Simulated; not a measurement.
# Ni2SnMn, PBE: a self-consistent calculation at fixed positions

Program: an electronic-structure code (development build), plane waves with its own PAW datasets. The cell is a known structure type with other elements put in, at an estimated volume, with no exact symmetry. It was generated, and needn't be a real material.

## Input

Lengths are in Å, energies in eV and positions fractional. Keys for the starting density, mixing and convergence are left out.

```yaml
crystal:
  lattice:
    - [0.021016, 3.043929, 3.037943]
    - [3.069293, -0.019487, 3.078446]
    - [3.037807, 3.052946, 0.011999]
  atoms:
    - { symbol: Ni, position: [0.237048, 0.251796, 0.18919], spin: 1.25, spin_axis: [0.0, 0.0, 1.0] }
    - { symbol: Ni, position: [0.773315, 0.680235, 0.748143], spin: 1.25, spin_axis: [1.0, 0.0, 0.0] }
    - { symbol: Sn, position: [0.553888, 0.482228, 0.503536] }
    - { symbol: Mn, position: [0.980681, 0.988715, 0.994829], spin: 2.82, spin_axis: [0.0, 0.0, -1.0] }
kpoints:
  mp_grid: { grid: [5, 5, 5], shift: [0.0, 0.5, 0.0] }
magnetization:
  noncollinear: true
  spin_orbit: false
scf:
  occupations: { method: cold, width: 0.0796 }
hamiltonian:
  pseudopotentials: { kind: paw }
  xc: pbe
basis:
  ecutwfc: 420
```

## Result

The moments were held by a constraint that the input above leaves out: spin_locking {"lock_directions": true}.

- Free energy: -21602.3674 eV per cell, -5400.5918 eV per atom (its zero depends on the PAW datasets)
- Energy extrapolated to zero smearing: -21602.3674 eV per cell
- Valence electrons: 65
- k-points at the start of the run: 63
- Spin: spinor wavefunctions
- Total spin moment of the cell: about (0.0, 0.0, -3.6) μB

Electrons near each atom are the smooth valence density's integral over a sphere (radii in Å: Ni 1.38, Sn 1.40, Mn 1.40). The spheres may overlap, only waves up to 11 Å⁻¹ are summed, and the values aren't ionic charges. The spin moments are the program's own, under a smooth weight round each atom that overlaps its neighbours', so an atom can show some of a neighbour's spin and they needn't add up to the total.

| Atom | Electrons | Spin moment (x, y, z), μB |
|---|---|---|
| Ni 1 | 17.83 | 0.00, 0.00, -0.03 |
| Ni 2 | 17.82 | 0.00, 0.00, -0.03 |
| Sn 3 | 12.58 | 0.00, 0.00, 0.02 |
| Mn 4 | 14.39 | 0.00, 0.00, -3.33 |

Long-wave Fourier components of the smooth valence density, as its integral over the cell times exp(-iG·r), in electrons:

| h k l | d, Å | Re | Im |
|---|---|---|---|
| 0 1 0 | 3.558 | -4.32 | -1.63 |
| 1 1 1 | 3.528 | 0.07 | 4.01 |
| 0 0 1 | 3.510 | 7.38 | 1.63 |
| 1 0 0 | 3.496 | 5.86 | 4.33 |
| 1 0 1 | 3.058 | -7.84 | -5.66 |
| 1 1 0 | 3.052 | -8.56 | -4.81 |
| 0 1 1 | 3.043 | -6.54 | -9.19 |
| 1 2 1 | 2.174 | 31.8 | 13.9 |
| 0 1 -1 | 2.170 | 34.3 | 1.42 |
| 1 -1 0 | 2.160 | 33.6 | -7.20 |
| 1 1 2 | 2.153 | 31.3 | 12.2 |
| 2 1 1 | 2.150 | 32.8 | 6.96 |
| 1 0 -1 | 2.136 | 34.8 | -6.05 |
| 1 2 0 | 1.854 | 7.99 | 4.85 |
